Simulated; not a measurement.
# GaO6H6, PBE: a self-consistent calculation at fixed positions

Program: an electronic-structure code (development build), plane waves with its own PAW datasets. The system is an isolated atom, molecule or cluster in a periodic box.

## Input

Lengths are in Å, energies in eV and positions fractional. Keys for the starting density, mixing and convergence are left out.

```yaml
crystal:
  lattice:
    - [12.530233, 0.0, 0.0]
    - [0.0, 12.630083, 0.0]
    - [0.0, 0.0, 12.920009]
  atoms:
    - { symbol: Ga, position: [0.519007851, 0.487288208, 0.536106026] }
    - { symbol: O, position: [0.628012941, 0.595338657, 0.544433176] }
    - { symbol: H, position: [0.611688137, 0.657705357, 0.508405163] }
    - { symbol: O, position: [0.579828056, 0.44410243, 0.402042672] }
    - { symbol: H, position: [0.551262354, 0.475321236, 0.334613517] }
    - { symbol: O, position: [0.404491795, 0.374958184, 0.523627861] }
    - { symbol: H, position: [0.34502229, 0.415230028, 0.484340137] }
    - { symbol: O, position: [0.464942927, 0.538695846, 0.665386483] }
    - { symbol: H, position: [0.410314006, 0.593090828, 0.659199699] }
    - { symbol: O, position: [0.434128296, 0.590227712, 0.457254247] }
    - { symbol: H, position: [0.442109795, 0.587595122, 0.387053752] }
    - { symbol: O, position: [0.60332519, 0.380425803, 0.599271618] }
    - { symbol: H, position: [0.65497771, 0.342294643, 0.553912636] }
kpoints:
  mp_grid: { grid: [1, 1, 1], shift: [0.0, 0.0, 0.0] }
magnetization:
  spin_polarized: true
scf:
  occupations: { method: gaussian, width: 0.1335 }
hamiltonian:
  pseudopotentials: { kind: paw }
  xc: pbe
basis:
  ecutwfc: 420
```

## Result

- Free energy: -7274.6490 eV per cell, -559.5884 eV per atom (its zero depends on the PAW datasets)
- Energy extrapolated to zero smearing: -7274.5867 eV per cell
- Valence electrons: 55
- k-points at the start of the run: 1
- Spin: collinear
- Total spin moment of the cell: about 3.0 μB

Electrons near each atom are the smooth valence density's integral over a sphere (radii in Å: Ga 1.40, O 0.95, H 0.66). The spheres may overlap, only waves up to 11 Å⁻¹ are summed, and the values aren't ionic charges. The spin moments are the program's own, from other spheres that don't overlap.

| Atom | Electrons | Spin moment, μB |
|---|---|---|
| Ga 1 | 13.14 | 0.00 |
| O 2 | 5.71 | 0.18 |
| H 3 | 1.13 | 0.00 |
| O 4 | 5.64 | 0.19 |
| H 5 | 0.92 | 0.00 |
| O 6 | 5.59 | 0.23 |
| H 7 | 0.90 | 0.00 |
| O 8 | 5.69 | 0.17 |
| H 9 | 1.03 | 0.00 |
| O 10 | 5.79 | 0.11 |
| H 11 | 1.21 | 0.00 |
| O 12 | 5.68 | 0.17 |
| H 13 | 0.97 | 0.00 |

Long-wave Fourier components of the smooth valence density, as its integral over the cell times exp(-iG·r), in electrons:

| h k l | d, Å | Re | Im |
|---|---|---|---|
| 0 0 1 | 12.920 | -46.7 | 8.78 |
| 0 1 0 | 12.630 | -46.6 | -3.06 |
| 1 0 0 | 12.530 | -47.0 | 5.32 |
| 0 1 1 | 9.032 | 40.0 | -4.37 |
| 0 1 -1 | 9.032 | 38.7 | 10.1 |
| 1 0 1 | 8.995 | 38.7 | -12.1 |
| 1 0 -1 | 8.995 | 40.6 | 2.91 |
| 1 1 0 | 8.895 | 40.9 | -2.13 |
| 1 -1 0 | 8.895 | 39.8 | -6.76 |
| 1 1 1 | 7.327 | -33.7 | 8.04 |
| 1 1 -1 | 7.327 | -33.3 | -4.70 |
| 1 -1 1 | 7.327 | -33.6 | 12.7 |
| 1 -1 -1 | 7.327 | -34.9 | -0.14 |
| 0 0 2 | 6.460 | 28.1 | -11.5 |

This state isn't known to be the ground state.
